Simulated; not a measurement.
# Sn2FeGeS4, a composed functional: a self-consistent calculation at fixed positions

Program: an electronic-structure code (development build), plane waves with its own PAW datasets. The cell is a known structure type with other elements put in, at an estimated volume. It was generated, and needn't be a real material.

## Input

Lengths are in Å, energies in eV and positions fractional. Keys for the starting density, mixing and convergence are left out.

```yaml
crystal:
  lattice:
    - [0.0, 5.59200372, 0.0]
    - [5.59200372, 0.0, 0.0]
    - [2.79600236, 2.79600236, -5.51849386]
  atoms:
    - { symbol: Sn, position: [0.75, 0.25, 0.5] }
    - { symbol: Sn, position: [0.25, 0.75, 0.5] }
    - { symbol: Fe, position: [0.0, 0.0, 0.0] }
    - { symbol: Ge, position: [0.5, 0.5, 0.0] }
    - { symbol: S, position: [0.1345, 0.1345, 0.249] }
    - { symbol: S, position: [0.8655, 0.3835, 0.751] }
    - { symbol: S, position: [0.6165, 0.6165, 0.249] }
    - { symbol: S, position: [0.3835, 0.8655, 0.751] }
kpoints:
  mp_grid: { grid: [4, 4, 3], shift: [0.0, 0.0, 0.5] }
magnetization:
  spin_polarized: false
scf:
  occupations: { method: fermi_dirac }
  lower_state_search: "off"
hamiltonian:
  pseudopotentials: { kind: paw }
  xc: { exchange: { b88: 0.49, pbe: 0.51 }, correlation: pbesol }
basis:
  ecutwfc: 420
```

## Result

- Free energy: -24503.6354 eV per cell, -3062.9544 eV per atom (its zero depends on the PAW datasets)
- Energy extrapolated to zero smearing: -24503.5066 eV per cell
- Valence electrons: 82
- k-points at the start of the run: 17
- Spin: not polarised

Electrons near each atom are the smooth valence density's integral over a sphere (radii in Å: Sn 1.40, Fe 1.40, Ge 1.40, S 1.32). The spheres may overlap, only waves up to 11 Å⁻¹ are summed, and the values aren't ionic charges.

| Atom | Electrons |
|---|---|
| Sn 1 | 12.47 |
| Sn 2 | 12.47 |
| Fe 3 | 15.36 |
| Ge 4 | 13.05 |
| S 5 | 5.52 |
| S 6 | 5.52 |
| S 7 | 5.52 |
| S 8 | 5.52 |

Long-wave Fourier components of the smooth valence density, as its integral over the cell times exp(-iG·r), in electrons:

| h k l | d, Å | Re | Im |
|---|---|---|---|
| 0 0 1 | 5.519 | 3.66 | 0.00 |
| 0 1 0 | 4.988 | 1.46 | 0.00 |
| 1 0 0 | 4.988 | 1.46 | 0.00 |
| 0 1 1 | 4.988 | 1.46 | 0.00 |
| 1 0 1 | 4.988 | 1.46 | 0.00 |
| 1 -1 0 | 3.954 | 4.33 | 0.00 |
| 1 1 1 | 3.954 | 4.33 | 0.00 |
| 1 -1 -1 | 3.214 | 39.0 | 11.7 |
| 1 1 0 | 3.214 | 39.0 | -11.7 |
| 1 -1 1 | 3.214 | 39.0 | -11.7 |
| 1 1 2 | 3.214 | 39.0 | 11.7 |
| 0 1 2 | 3.074 | 2.32 | 0.00 |
| 0 1 -1 | 3.074 | 2.32 | 0.00 |
| 1 0 -1 | 3.074 | 2.32 | 0.00 |

This state isn't known to be the ground state.
